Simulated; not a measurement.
# Au3TmSnLa2Ge2, PBEsol: a self-consistent calculation at fixed positions

Program: an electronic-structure code (development build), plane waves with its own PAW datasets. The cell is a stack of two films. It was generated, and needn't be a real material.

## Input

Lengths are in Å, energies in eV and positions fractional. Keys for the starting density, mixing and convergence are left out.

```yaml
crystal:
  lattice:
    - [4.698534, -0.000293, -0.00019]
    - [-2.349011, -4.068739, 0.00257]
    - [-0.000529, -0.007963, 13.087078]
  atoms:
    - { symbol: Au, position: [0.227863, 0.042628, 0.149252] }
    - { symbol: Tm, position: [0.532604, 0.673565, 0.228194] }
    - { symbol: Sn, position: [0.855513, 0.301429, 0.085806] }
    - { symbol: La, position: [0.304448, 0.526723, 0.588816] }
    - { symbol: La, position: [0.267636, 0.531924, 0.895312] }
    - { symbol: Au, position: [0.012902, 0.849782, 0.743227] }
    - { symbol: Au, position: [0.573046, 0.147341, 0.426912] }
    - { symbol: Ge, position: [0.956323, 0.826597, 0.442006] }
    - { symbol: Ge, position: [0.652346, 0.192392, 0.73987] }
kpoints:
  mp_grid: { grid: [5, 5, 2], shift: [0.0, 0.0, 0.0] }
magnetization:
  spin_polarized: true
scf:
  occupations: { method: fermi_dirac }
hamiltonian:
  pseudopotentials: { kind: paw }
  xc: pbesol
basis:
  ecutwfc: 420
```

## Result

- Free energy: -78601.0879 eV per cell, -8733.4542 eV per atom (its zero depends on the PAW datasets)
- Energy extrapolated to zero smearing: -78600.8954 eV per cell
- Valence electrons: 144
- k-points at the start of the run: 26
- Spin: collinear
- Total spin moment of the cell: about 1.4 μB

Electrons near each atom are the smooth valence density's integral over a sphere (radii in Å: Au 1.40, Tm 1.40, Sn 1.40, La 1.40, Ge 1.40). The spheres may overlap, only waves up to 11 Å⁻¹ are summed, and the values aren't ionic charges. The spin moments are the program's own, from other spheres that don't overlap.

| Atom | Electrons | Spin moment, μB |
|---|---|---|
| Au 1 | 17.94 | 0.00 |
| Tm 2 | 20.81 | 1.35 |
| Sn 3 | 12.38 | 0.00 |
| La 4 | 8.10 | 0.00 |
| La 5 | 8.16 | 0.00 |
| Au 6 | 17.88 | 0.00 |
| Au 7 | 17.80 | 0.00 |
| Ge 8 | 12.82 | 0.00 |
| Ge 9 | 12.91 | 0.00 |

Long-wave Fourier components of the smooth valence density, as its integral over the cell times exp(-iG·r), in electrons:

| h k l | d, Å | Re | Im |
|---|---|---|---|
| 0 0 1 | 13.087 | -6.00 | -13.2 |
| 0 0 2 | 6.543 | -23.2 | -13.2 |
| 0 0 3 | 4.362 | -28.1 | -36.9 |
| 1 0 0 | 4.069 | -6.36 | 3.32 |
| 0 1 0 | 4.069 | 16.9 | 4.34 |
| 1 -1 0 | 4.069 | -0.59 | -13.8 |
| 0 1 1 | 3.887 | -4.42 | -7.93 |
| 1 0 1 | 3.886 | 4.98 | 10.9 |
| 1 -1 -1 | 3.886 | -7.45 | 21.9 |
| 1 0 -1 | 3.885 | 7.84 | -30.6 |
| 1 -1 1 | 3.885 | 7.74 | -0.54 |
| 0 1 -1 | 3.884 | -12.4 | -5.91 |
| 0 1 2 | 3.457 | -9.17 | -16.6 |
| 1 0 2 | 3.456 | 0.53 | -5.23 |

This state isn't known to be the ground state. An open f shell has many self-consistent states, and a run often ends in a higher one.
